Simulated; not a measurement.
# Ga14Rb2, r2SCAN: a self-consistent calculation at fixed positions

Program: an electronic-structure code (development build), plane waves with its own PAW datasets. The cell is a known structure type with other elements put in, then strained and with its atoms displaced. It was generated, and needn't be a real material.

## Input

Lengths are in Å, energies in eV and positions fractional. Keys for the starting density, mixing and convergence are left out.

```yaml
crystal:
  lattice:
    - [6.548174, 0.006612, -0.152351]
    - [-3.268361, 5.567188, 0.201993]
    - [-3.49499, 2.065998, 9.7162]
  atoms:
    - { symbol: Ga, position: [0.477457, 0.56686, 0.390996] }
    - { symbol: Ga, position: [0.503431, 0.446815, 0.60683] }
    - { symbol: Ga, position: [0.211088, 0.779582, 0.21646] }
    - { symbol: Ga, position: [0.237655, 0.219214, 0.23434] }
    - { symbol: Ga, position: [0.785863, 0.780578, 0.230362] }
    - { symbol: Ga, position: [0.761829, 0.246973, 0.762827] }
    - { symbol: Ga, position: [0.187266, 0.183575, 0.768914] }
    - { symbol: Ga, position: [0.786117, 0.803568, 0.755868] }
    - { symbol: Ga, position: [0.84569, 0.216142, 0.058648] }
    - { symbol: Ga, position: [0.798027, 0.554031, 0.047171] }
    - { symbol: Ga, position: [0.442281, 0.203395, 0.050079] }
    - { symbol: Ga, position: [0.208761, 0.791118, 0.975986] }
    - { symbol: Ga, position: [0.582682, 0.796463, 0.952675] }
    - { symbol: Ga, position: [0.197461, 0.459151, 0.941913] }
    - { symbol: Rb, position: [0.821762, 0.188631, 0.426916] }
    - { symbol: Rb, position: [0.1877, 0.792571, 0.59768] }
kpoints:
  mp_grid: { grid: [3, 4, 2], shift: [0.0, 0.5, 0.5] }
magnetization:
  spin_polarized: false
scf:
  occupations: { method: fermi_dirac }
  lower_state_search: "off"
hamiltonian:
  pseudopotentials: { kind: paw }
  xc: r2scan
basis:
  ecutwfc: 500
```

## Result

- Free energy: -59619.3247 eV per cell, -3726.2078 eV per atom (its zero depends on the PAW datasets)
- Energy extrapolated to zero smearing: -59619.2885 eV per cell
- Valence electrons: 200
- k-points at the start of the run: 12
- Spin: not polarised

Electrons near each atom are the smooth valence density's integral over a sphere (radii in Å: Ga 1.40, Rb 1.40). The spheres may overlap, only waves up to 11 Å⁻¹ are summed, and the values aren't ionic charges.

| Atom | Electrons |
|---|---|
| Ga 1 | 12.30 |
| Ga 2 | 12.35 |
| Ga 3 | 12.08 |
| Ga 4 | 11.91 |
| Ga 5 | 11.94 |
| Ga 6 | 11.91 |
| Ga 7 | 11.96 |
| Ga 8 | 11.90 |
| Ga 9 | 12.29 |
| Ga 10 | 12.42 |
| Ga 11 | 12.27 |
| Ga 12 | 12.36 |
| Ga 13 | 12.24 |
| Ga 14 | 12.34 |
| Rb 15 | 7.48 |
| Rb 16 | 7.49 |

Long-wave Fourier components of the smooth valence density, as the integral over the cell of the density times exp(-iG·r), in electrons:

| h k l | d, Å | Re | Im |
|---|---|---|---|
| 0 0 1 | 9.583 | 46.1 | -0.77 |
| 1 -1 -1 | 5.593 | -12.8 | -1.89 |
| 1 0 0 | 5.525 | -7.38 | -0.82 |
| 0 1 0 | 5.420 | -11.8 | 2.11 |
| 1 0 -1 | 5.290 | 19.5 | -2.20 |
| 0 1 1 | 5.271 | 15.8 | 2.62 |
| 1 -1 0 | 5.136 | 19.5 | 0.94 |
| 0 0 2 | 4.792 | 0.36 | -8.29 |
| 1 -1 -2 | 4.574 | 2.77 | 1.72 |
| 1 0 1 | 4.404 | 1.64 | -0.72 |
| 0 1 -1 | 4.308 | -5.17 | 1.20 |
| 0 1 2 | 4.092 | -30.6 | 0.56 |
| 1 0 -2 | 4.066 | -22.8 | 1.14 |
| 1 -1 1 | 3.903 | -26.9 | -1.85 |

This state isn't known to be the ground state.
